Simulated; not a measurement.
# Cu2BZnTe4, a composed functional: a self-consistent calculation at fixed positions

Program: an electronic-structure code (development build), plane waves with its own PAW datasets. The cell is a known structure type with other elements put in, then strained and with its atoms displaced. It was generated, and needn't be a real material.

## Input

Lengths are in Å, energies in eV and positions fractional. Keys for the starting density, mixing and convergence are left out.

```yaml
crystal:
  lattice:
    - [0.010133, 5.594908, 0.002617]
    - [5.589193, 0.010133, 0.011696]
    - [2.78815, 2.799944, -5.511981]
  atoms:
    - { symbol: Cu, position: [0.242624, 0.748815, 0.499575] }
    - { symbol: Cu, position: [0.766479, 0.26827, 0.499871] }
    - { symbol: B, position: [0.494334, 0.469591, 0.028952] }
    - { symbol: Zn, position: [0.962977, 0.012284, 0.01246] }
    - { symbol: Te, position: [0.399569, 0.392311, 0.737183] }
    - { symbol: Te, position: [0.586017, 0.141511, 0.264623] }
    - { symbol: Te, position: [0.859893, 0.876004, 0.730045] }
    - { symbol: Te, position: [0.138723, 0.627538, 0.213057] }
kpoints:
  mp_grid: { grid: [4, 4, 3], shift: [0.5, 0.5, 0.5] }
magnetization:
  spin_polarized: false
scf:
  occupations: { method: fermi_dirac }
  lower_state_search: "off"
hamiltonian:
  pseudopotentials: { kind: paw }
  xc: { exchange: { slater: 0.11, b88: 0.89 }, correlation: pbe }
basis:
  ecutwfc: 420
```

## Result

- Free energy: -44615.4722 eV per cell, -5576.9340 eV per atom (its zero depends on the PAW datasets)
- Energy extrapolated to zero smearing: -44615.4211 eV per cell
- Valence electrons: 117
- k-points at the start of the run: 24
- Spin: not polarised

Electrons near each atom are the smooth valence density's integral over a sphere (radii in Å: Cu 1.40, B 1.15, Zn 1.40, Te 1.40). The spheres may overlap, only waves up to 11 Å⁻¹ are summed, and the values aren't ionic charges.

| Atom | Electrons |
|---|---|
| Cu 1 | 18.98 |
| Cu 2 | 19.17 |
| B 3 | 2.70 |
| Zn 4 | 11.54 |
| Te 5 | 14.31 |
| Te 6 | 14.44 |
| Te 7 | 14.33 |
| Te 8 | 14.36 |

Long-wave Fourier components of the smooth valence density, as its integral over the cell times exp(-iG·r), in electrons:

| h k l | d, Å | Re | Im |
|---|---|---|---|
| 0 0 1 | 5.519 | -22.9 | -0.98 |
| 0 1 0 | 4.995 | 4.31 | -0.85 |
| 1 0 0 | 4.992 | 5.47 | 1.31 |
| 1 0 1 | 4.989 | 2.88 | -0.82 |
| 0 1 1 | 4.978 | 5.09 | 0.56 |
| 1 1 1 | 3.961 | -20.3 | 5.10 |
| 1 -1 0 | 3.947 | -20.7 | -0.67 |
| 1 1 0 | 3.224 | 41.1 | 38.5 |
| 1 -1 1 | 3.214 | 33.3 | 41.3 |
| 1 1 2 | 3.213 | 45.2 | -41.0 |
| 1 -1 -1 | 3.207 | 39.3 | -34.2 |
| 0 1 -1 | 3.079 | 8.15 | 1.50 |
| 1 0 -1 | 3.075 | 10.6 | -0.75 |
| 1 0 2 | 3.073 | 10.6 | -3.32 |

This state isn't known to be the ground state.
